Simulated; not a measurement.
# VK3O8C, r2SCAN: a self-consistent calculation at fixed positions

Program: an electronic-structure code (development build), plane waves with its own PAW datasets. The cell is strained, with displaced atoms. It was generated, and needn't be a real material.

## Input

Lengths are in Å, energies in eV and positions fractional. Keys for the starting density, mixing and convergence are left out.

```yaml
crystal:
  lattice:
    - [4.562342, 4.665262, 0.003124]
    - [4.581252, -4.683568, 0.010902]
    - [3.082697, -0.002252, -4.740922]
  atoms:
    - { symbol: V, position: [0.416937, 0.416329, 0.773535] }
    - { symbol: K, position: [0.016033, 0.011415, 0.714039] }
    - { symbol: K, position: [0.787484, 0.333662, 0.146801] }
    - { symbol: K, position: [0.334637, 0.772946, 0.16082] }
    - { symbol: O, position: [0.312038, 0.311156, 0.125441] }
    - { symbol: O, position: [0.675357, 0.67868, 0.720795] }
    - { symbol: O, position: [0.65046, 0.638638, 0.34229] }
    - { symbol: O, position: [0.921143, 0.909462, 0.304707] }
    - { symbol: O, position: [0.442983, 0.167518, 0.684089] }
    - { symbol: O, position: [0.144142, 0.438569, 0.711241] }
    - { symbol: O, position: [0.640884, 0.221377, 0.749141] }
    - { symbol: O, position: [0.227471, 0.660769, 0.730211] }
    - { symbol: C, position: [0.78032, 0.762644, 0.426868] }
kpoints:
  mp_grid: { grid: [3, 3, 4], shift: [0.5, 0.0, 0.5] }
magnetization:
  spin_polarized: false
scf:
  occupations: { method: fermi_dirac }
  lower_state_search: "off"
hamiltonian:
  pseudopotentials: { kind: paw }
  xc: r2scan
basis:
  ecutwfc: 500
```

## Result

- Free energy: -12345.2894 eV per cell, -949.6376 eV per atom (its zero depends on the PAW datasets)
- Energy extrapolated to zero smearing: -12345.2894 eV per cell
- Valence electrons: 92
- k-points at the start of the run: 18
- Spin: not polarised

Electrons near each atom are the smooth valence density's integral over a sphere (radii in Å: V 1.40, K 1.40, O 0.95, C 1.06). The spheres may overlap, only waves up to 11 Å⁻¹ are summed, and the values aren't ionic charges.

| Atom | Electrons |
|---|---|
| V 1 | 13.66 |
| K 2 | 7.82 |
| K 3 | 7.86 |
| K 4 | 7.84 |
| O 5 | 5.66 |
| O 6 | 5.81 |
| O 7 | 5.76 |
| O 8 | 6.25 |
| O 9 | 5.63 |
| O 10 | 5.57 |
| O 11 | 5.60 |
| O 12 | 5.54 |
| C 13 | 5.92 |

Long-wave Fourier components of the smooth valence density, as the integral over the cell of the density times exp(-iG·r), in electrons:

| h k l | d, Å | Re | Im |
|---|---|---|---|
| 0 1 0 | 5.944 | -12.6 | -2.45 |
| 1 0 0 | 5.919 | -11.3 | -2.78 |
| 0 1 1 | 4.827 | 7.94 | -16.1 |
| 1 0 1 | 4.822 | 8.08 | -15.2 |
| 0 0 1 | 4.746 | -0.87 | 16.9 |
| 1 -1 0 | 4.674 | 16.9 | -1.20 |
| 1 1 1 | 4.360 | -13.2 | -0.09 |
| 1 1 0 | 3.837 | 10.8 | 11.4 |
| 1 -1 1 | 3.333 | -8.26 | 5.32 |
| 1 -1 -1 | 3.327 | -8.38 | -2.88 |
| 0 2 1 | 3.194 | 6.12 | 19.6 |
| 2 0 1 | 3.183 | 7.77 | 20.0 |
| 0 1 -1 | 3.123 | -13.9 | -1.23 |
| 1 0 -1 | 3.118 | -12.7 | 0.53 |

This state isn't known to be the ground state.
